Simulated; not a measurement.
# Ge2Nb2S2, r2SCAN with spin-orbit coupling: a self-consistent calculation at fixed positions

Program: an electronic-structure code (development build), plane waves with its own PAW datasets. The cell is a known structure type with other elements put in, then strained and with its atoms displaced. It was generated, and needn't be a real material.

## Input

Lengths are in Å, energies in eV and positions fractional. Keys for the starting density, mixing and convergence are left out.

```yaml
crystal:
  lattice:
    - [3.484061, -0.030632, 0.009948]
    - [-0.030632, 3.588159, 0.022611]
    - [0.022045, 0.050108, 7.787702]
  atoms:
    - { symbol: Ge, position: [0.994427, 0.984919, 0.005542] }
    - { symbol: Ge, position: [0.535915, 0.483093, 0.007747] }
    - { symbol: Nb, position: [0.020097, 0.46063, 0.274369], spin: 1, spin_axis: [0.00283, 0.00643, 0.99998] }
    - { symbol: Nb, position: [0.471979, 0.994322, 0.731736], spin: 1, spin_axis: [0.00283, 0.00643, 0.99998] }
    - { symbol: S, position: [0.98013, 0.466516, 0.622889] }
    - { symbol: S, position: [0.441416, 0.01954, 0.394169] }
kpoints:
  mp_grid: { grid: [5, 5, 3], shift: [0.0, 0.5, 0.0] }
magnetization:
  noncollinear: true
  spin_orbit: true
scf:
  occupations: { method: fermi_dirac, width: 0.0471 }
hamiltonian:
  pseudopotentials: { kind: paw_fr }
  xc: r2scan
basis:
  ecutwfc: 500
```

## Result

- Free energy: -19531.0977 eV per cell, -3255.1830 eV per atom (its zero depends on the PAW datasets)
- Energy extrapolated to zero smearing: -19531.0837 eV per cell
- Valence electrons: 66
- k-points at the start of the run: 75
- Spin: spinor wavefunctions, with every site's spin moment under 0.01 μB

Electrons near each atom are the smooth valence density's integral over a sphere (radii in Å: Ge 1.40, Nb 1.40, S 1.32). The spheres may overlap, only waves up to 11 Å⁻¹ are summed, and the values aren't ionic charges.

| Atom | Electrons |
|---|---|
| Ge 1 | 13.44 |
| Ge 2 | 13.44 |
| Nb 3 | 11.37 |
| Nb 4 | 11.30 |
| S 5 | 5.49 |
| S 6 | 5.55 |

Long-wave Fourier components of the smooth valence density, as its integral over the cell times exp(-iG·r), in electrons:

| h k l | d, Å | Re | Im |
|---|---|---|---|
| 0 0 1 | 7.787 | 15.1 | -0.61 |
| 0 0 2 | 3.894 | 6.37 | -1.30 |
| 0 1 0 | 3.587 | 0.31 | -2.99 |
| 1 0 0 | 3.484 | 0.53 | -0.48 |
| 0 1 1 | 3.274 | -1.87 | 11.6 |
| 0 1 -1 | 3.243 | 1.89 | -9.76 |
| 1 0 1 | 3.187 | -0.41 | -6.89 |
| 1 0 -1 | 3.173 | 0.50 | 13.7 |
| 0 1 2 | 2.655 | 0.44 | 2.41 |
| 0 1 -2 | 2.622 | -0.08 | -0.31 |
| 1 0 2 | 2.604 | 1.11 | 3.14 |
| 0 0 3 | 2.596 | 23.9 | -2.79 |
| 1 0 -2 | 2.589 | -1.25 | 4.43 |
| 1 -1 0 | 2.521 | 3.08 | -2.83 |

This state isn't known to be the ground state.
